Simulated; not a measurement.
# Re, PBE: a self-consistent calculation at fixed positions

Program: an electronic-structure code (development build), plane waves with its own PAW datasets. The system is an isolated atom, molecule or cluster in a periodic box.

## Input

Lengths are in Å, energies in eV and positions fractional. Keys for the starting density, mixing and convergence are left out.

```yaml
crystal:
  lattice:
    - [7.588067, 0.0, 0.0]
    - [0.0, 7.615597, 0.0]
    - [0.0, 0.0, 7.713444]
  atoms:
    - { symbol: Re, position: [0.5, 0.5, 0.5], spin: 5.0 }
kpoints:
  mp_grid: { grid: [1, 1, 1], shift: [0.0, 0.0, 0.0] }
magnetization:
  spin_polarized: true
scf:
  occupations: { method: fermi_dirac }
hamiltonian:
  pseudopotentials: { kind: paw }
  xc: pbe
basis:
  ecutwfc: 420
```

## Result

- Free energy: -10860.3242 eV per cell, -10860.3242 eV per atom (its zero depends on the PAW datasets)
- Energy extrapolated to zero smearing: -10860.3225 eV per cell
- Valence electrons: 15
- k-points at the start of the run: 1
- Spin: collinear
- Total spin moment of the cell: about 5.0 μB

Electrons near each atom are the smooth valence density's integral over a sphere (radii in Å: Re 1.40). The spheres may overlap, only waves up to 11 Å⁻¹ are summed, and the values aren't ionic charges. The spin moments are the program's own, from other spheres that don't overlap.

| Atom | Electrons | Spin moment, μB |
|---|---|---|
| Re 1 | 12.91 | 5.02 |

Long-wave Fourier components of the smooth valence density, as its integral over the cell times exp(-iG·r), in electrons:

| h k l | d, Å | Re | Im |
|---|---|---|---|
| 0 0 1 | 7.713 | -13.4 | 0.00 |
| 0 1 0 | 7.616 | -13.4 | 0.00 |
| 1 0 0 | 7.588 | -13.4 | 0.00 |
| 0 1 1 | 5.419 | 12.1 | 0.00 |
| 0 1 -1 | 5.419 | 12.1 | 0.00 |
| 1 0 1 | 5.409 | 12.1 | 0.00 |
| 1 0 -1 | 5.409 | 12.1 | 0.00 |
| 1 1 0 | 5.375 | 12.0 | 0.00 |
| 1 -1 0 | 5.375 | 12.0 | 0.00 |
| 1 1 1 | 4.410 | -11.0 | 0.00 |
| 1 1 -1 | 4.410 | -11.0 | 0.00 |
| 1 -1 1 | 4.410 | -11.0 | 0.00 |
| 1 -1 -1 | 4.410 | -11.0 | 0.00 |
| 0 0 2 | 3.857 | 10.1 | 0.00 |

This state isn't known to be the ground state.
